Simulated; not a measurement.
# Mn2Al2Cu4, PBEsol: a self-consistent calculation at fixed positions

Program: an electronic-structure code (development build), plane waves with its own PAW datasets. The cell is a crystal's, with a point defect. It was generated, and needn't be a real material.

## Input

Lengths are in Å, energies in eV and positions fractional. Keys for the starting density, mixing and convergence are left out.

```yaml
crystal:
  lattice:
    - [-3.003624, 6.002331, 3.000532]
    - [2.998893, 0.000561, 2.994678]
    - [2.996848, 2.996474, 0.002607]
  atoms:
    - { symbol: Mn, position: [0.995391, 0.986963, 0.005966] }
    - { symbol: Al, position: [0.499811, 0.494355, 0.015606] }
    - { symbol: Cu, position: [0.123397, 0.39982, 0.232042] }
    - { symbol: Cu, position: [0.604414, 0.868182, 0.313582] }
    - { symbol: Cu, position: [0.396989, 0.135319, 0.709668] }
    - { symbol: Cu, position: [0.863269, 0.624944, 0.706271] }
    - { symbol: Mn, position: [0.255774, 0.796098, 0.469759] }
    - { symbol: Al, position: [0.754017, 0.262682, 0.504591] }
kpoints:
  mp_grid: { grid: [3, 5, 5], shift: [0.5, 0.0, 0.0] }
magnetization:
  spin_polarized: false
scf:
  occupations: { method: fermi_dirac, width: 0.0424 }
  lower_state_search: "off"
hamiltonian:
  pseudopotentials: { kind: paw }
  xc: pbesol
basis:
  ecutwfc: 420
```

## Result

- Free energy: -35139.1496 eV per cell, -4392.3937 eV per atom (its zero depends on the PAW datasets)
- Energy extrapolated to zero smearing: -35139.1110 eV per cell
- Valence electrons: 112
- k-points at the start of the run: 38
- Spin: not polarised

Electrons near each atom are the smooth valence density's integral over a sphere (radii in Å: Mn 1.40, Al 1.40, Cu 1.40). The spheres may overlap, only waves up to 11 Å⁻¹ are summed, and the values aren't ionic charges.

| Atom | Electrons |
|---|---|
| Mn 1 | 14.39 |
| Al 2 | 2.36 |
| Cu 3 | 18.71 |
| Cu 4 | 18.85 |
| Cu 5 | 18.81 |
| Cu 6 | 18.79 |
| Mn 7 | 14.45 |
| Al 8 | 2.30 |

Long-wave Fourier components of the smooth valence density, as its integral over the cell times exp(-iG·r), in electrons:

| h k l | d, Å | Re | Im |
|---|---|---|---|
| 1 0 0 | 6.930 | 7.23 | -10.1 |
| 0 1 1 | 3.615 | 6.60 | -13.4 |
| 1 0 1 | 3.613 | 10.9 | 2.68 |
| 0 1 0 | 3.611 | 11.0 | 12.6 |
| 2 0 0 | 3.465 | 6.23 | 1.33 |
| 1 1 1 | 3.462 | 10.2 | 3.01 |
| 1 -1 0 | 3.461 | -3.54 | -3.72 |
| 0 0 1 | 3.458 | -12.2 | -2.41 |
| 1 -1 -1 | 2.999 | -33.7 | 0.60 |
| 2 0 1 | 2.999 | -34.9 | -4.20 |
| 1 1 0 | 2.995 | -36.4 | -0.75 |
| 2 -1 0 | 2.753 | 11.5 | 12.1 |
| 2 1 1 | 2.752 | 14.5 | 17.0 |
| 1 0 -1 | 2.749 | 21.4 | 6.41 |

This state isn't known to be the ground state.
